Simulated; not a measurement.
# Ir3Se4, r2SCAN: a self-consistent calculation at fixed positions

Program: an electronic-structure code (development build), plane waves with its own PAW datasets. The cell is a crystal's, with a point defect. It was generated, and needn't be a real material.

## Input

Lengths are in Å, energies in eV and positions fractional. Keys for the starting density, mixing and convergence are left out.

```yaml
crystal:
  lattice:
    - [3.412931, 3.398457, -3.531303]
    - [-3.356218, 3.347162, 3.536721]
    - [3.469473, 0.031066, 3.618911]
  atoms:
    - { symbol: Ir, position: [0.298485, 0.23396, 0.534705] }
    - { symbol: Ir, position: [0.744435, 0.762862, 0.548431] }
    - { symbol: Ir, position: [0.02794, 0.539779, 0.998759] }
    - { symbol: Se, position: [0.004333, 0.973555, 0.0438] }
    - { symbol: Se, position: [0.485685, 0.448426, 0.982643] }
    - { symbol: Se, position: [0.755163, 0.236393, 0.525425] }
    - { symbol: Se, position: [0.235804, 0.701512, 0.509563] }
kpoints:
  mp_grid: { grid: [3, 3, 4], shift: [0.5, 0.5, 0.0] }
magnetization:
  spin_polarized: false
scf:
  occupations: { method: fermi_dirac, width: 0.0119 }
  lower_state_search: "off"
hamiltonian:
  pseudopotentials: { kind: paw }
  xc: r2scan
basis:
  ecutwfc: 500
```

## Result

- Free energy: -57751.5700 eV per cell, -8250.2243 eV per atom (its zero depends on the PAW datasets)
- Energy extrapolated to zero smearing: -57751.5687 eV per cell
- Valence electrons: 115
- k-points at the start of the run: 19
- Spin: not polarised

Electrons near each atom are the smooth valence density's integral over a sphere (radii in Å: Ir 1.40, Se 1.40). The spheres may overlap, only waves up to 11 Å⁻¹ are summed, and the values aren't ionic charges.

| Atom | Electrons |
|---|---|
| Ir 1 | 15.54 |
| Ir 2 | 15.45 |
| Ir 3 | 15.51 |
| Se 4 | 14.72 |
| Se 5 | 14.72 |
| Se 6 | 14.72 |
| Se 7 | 14.73 |

Long-wave Fourier components of the smooth valence density, as its integral over the cell times exp(-iG·r), in electrons:

| h k l | d, Å | Re | Im |
|---|---|---|---|
| 1 0 0 | 5.581 | 11.0 | -3.41 |
| 0 1 0 | 5.524 | -13.7 | 0.85 |
| 0 0 1 | 5.008 | -13.2 | 8.01 |
| 1 -1 0 | 4.889 | 12.3 | -6.08 |
| 0 1 1 | 3.776 | -9.71 | -2.40 |
| 1 0 -1 | 3.753 | 16.0 | 1.63 |
| 1 0 1 | 3.703 | 11.4 | -8.93 |
| 0 1 -1 | 3.648 | -11.8 | 5.74 |
| 1 -1 -1 | 3.576 | 13.5 | -7.73 |
| 1 -1 1 | 3.426 | 13.3 | -5.42 |
| 1 1 0 | 3.373 | 12.5 | 18.7 |
| 2 -1 0 | 2.947 | -18.0 | 2.41 |
| 1 -2 0 | 2.922 | 19.9 | 2.73 |
| 1 1 1 | 2.814 | 7.89 | -1.80 |

This state isn't known to be the ground state.
